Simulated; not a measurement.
# NdS2Tl, a composed functional: a self-consistent calculation at fixed positions

Program: an electronic-structure code (development build), plane waves with its own PAW datasets. The cell is a known structure type with other elements put in, at an estimated volume. It was generated, and needn't be a real material.

## Input

Lengths are in Å, energies in eV and positions fractional. Keys for the starting density, mixing and convergence are left out.

```yaml
crystal:
  lattice:
    - [2.024624, 3.506745, 0.0]
    - [-2.024624, 3.506745, 0.0]
    - [0.0, -2.33783, 7.64665]
  atoms:
    - { symbol: Nd, position: [0.0, 0.0, 0.0] }
    - { symbol: S, position: [0.27, 0.27, 0.81] }
    - { symbol: S, position: [0.73, 0.73, 0.19] }
    - { symbol: Tl, position: [0.5, 0.5, 0.5] }
kpoints:
  mp_grid: { grid: [5, 5, 3], shift: [0.5, 0.5, 0.5] }
magnetization:
  spin_polarized: false
scf:
  occupations: { method: fermi_dirac, width: 0.0992 }
  lower_state_search: "off"
hamiltonian:
  pseudopotentials: { kind: paw }
  xc: { exchange: { pbe: 0.65, slater: 0.35 }, correlation: pbe }
basis:
  ecutwfc: 420
```

## Result

- Free energy: -20321.6133 eV per cell, -5080.4033 eV per atom (its zero depends on the PAW datasets)
- Energy extrapolated to zero smearing: -20321.3139 eV per cell
- Valence electrons: 39
- k-points at the start of the run: 24
- Spin: not polarised

Electrons near each atom are the smooth valence density's integral over a sphere (radii in Å: Nd 1.40, S 1.32, Tl 1.40). The spheres may overlap, only waves up to 11 Å⁻¹ are summed, and the values aren't ionic charges.

| Atom | Electrons |
|---|---|
| Nd 1 | 11.58 |
| S 2 | 5.32 |
| S 3 | 5.32 |
| Tl 4 | 11.12 |

Long-wave Fourier components of the smooth valence density, as its integral over the cell times exp(-iG·r), in electrons:

| h k l | d, Å | Re | Im |
|---|---|---|---|
| 0 0 1 | 7.647 | 4.55 | 0.00 |
| 0 0 2 | 3.823 | 11.6 | 0.00 |
| 0 1 0 | 3.466 | -1.11 | 0.00 |
| 1 0 0 | 3.466 | -1.11 | 0.00 |
| 1 1 -1 | 3.466 | -1.11 | 0.00 |
| 0 1 -1 | 3.353 | 9.01 | 0.00 |
| 1 0 -1 | 3.353 | 9.01 | 0.00 |
| 1 1 0 | 3.353 | 9.01 | 0.00 |
| 0 1 1 | 2.992 | 18.0 | 0.00 |
| 1 0 1 | 2.992 | 18.0 | 0.00 |
| 1 1 -2 | 2.992 | 18.0 | 0.00 |
| 0 1 -2 | 2.786 | -3.16 | 0.00 |
| 1 0 -2 | 2.786 | -3.16 | 0.00 |
| 1 1 1 | 2.786 | -3.16 | 0.00 |

This state isn't known to be the ground state.
